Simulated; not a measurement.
# Fe2C2O6, r2SCAN: a self-consistent calculation at fixed positions

Program: an electronic-structure code (development build), plane waves with its own PAW datasets. The cell matches entry 9016599 of the Crystallography Open Database, at 1.010 times its volume per atom.

## Input

Lengths are in Å, energies in eV and positions fractional. Keys for the starting density, mixing and convergence are left out.

```yaml
crystal:
  lattice:
    - [2.29542011, 1.32526268, 4.77982227]
    - [-2.29542011, 1.32526268, 4.77982227]
    - [0.0, -2.65052536, 4.77982227]
  atoms:
    - { symbol: Fe, position: [0.0, 0.0, 0.0] }
    - { symbol: Fe, position: [0.5, 0.5, 0.5] }
    - { symbol: C, position: [0.25, 0.25, 0.25] }
    - { symbol: C, position: [0.75, 0.75, 0.75] }
    - { symbol: O, position: [0.5277, 0.9723, 0.25] }
    - { symbol: O, position: [0.25, 0.5277, 0.9723] }
    - { symbol: O, position: [0.9723, 0.25, 0.5277] }
    - { symbol: O, position: [0.4723, 0.0277, 0.75] }
    - { symbol: O, position: [0.75, 0.4723, 0.0277] }
    - { symbol: O, position: [0.0277, 0.75, 0.4723] }
kpoints:
  mp_grid: { grid: [5, 5, 5], shift: [0.5, 0.5, 0.5] }
magnetization:
  spin_polarized: false
scf:
  occupations: { method: fermi_dirac }
  lower_state_search: "off"
hamiltonian:
  pseudopotentials: { kind: paw }
  xc: r2scan
basis:
  ecutwfc: 500
```

## Result

- Free energy: -12883.0293 eV per cell, -1288.3029 eV per atom (its zero depends on the PAW datasets)
- Energy extrapolated to zero smearing: -12883.0291 eV per cell
- Valence electrons: 76
- k-points at the start of the run: 19
- Spin: not polarised

Electrons near each atom are the smooth valence density's integral over a sphere (radii in Å: Fe 1.40, C 1.06, O 0.95). The spheres may overlap, only waves up to 11 Å⁻¹ are summed, and the values aren't ionic charges.

| Atom | Electrons |
|---|---|
| Fe 1 | 15.83 |
| Fe 2 | 15.83 |
| C 3 | 6.08 |
| C 4 | 6.08 |
| O 5 | 6.03 |
| O 6 | 6.03 |
| O 7 | 6.03 |
| O 8 | 6.03 |
| O 9 | 6.03 |
| O 10 | 6.03 |

Long-wave Fourier components of the smooth valence density, as its integral over the cell times exp(-iG·r), in electrons:

| h k l | d, Å | Re | Im |
|---|---|---|---|
| 1 0 1 | 3.477 | 13.6 | 0.00 |
| 1 1 0 | 3.477 | 13.6 | 0.00 |
| 0 1 1 | 3.477 | 13.6 | 0.00 |
| 1 1 2 | 2.662 | 30.0 | 0.00 |
| 2 1 1 | 2.662 | 30.0 | 0.00 |
| 1 2 1 | 2.662 | 30.0 | 0.00 |
| 2 2 2 | 2.390 | -5.65 | 0.00 |
| 0 1 -1 | 2.295 | 12.6 | 0.00 |
| 1 0 -1 | 2.295 | 12.6 | 0.00 |
| 1 -1 0 | 2.295 | 12.6 | 0.00 |
| 1 0 2 | 2.069 | 14.6 | 0.00 |
| 0 1 2 | 2.069 | -14.6 | 0.00 |
| 1 2 0 | 2.069 | -14.6 | 0.00 |
| 2 0 1 | 2.069 | -14.6 | 0.00 |

This state isn't known to be the ground state.
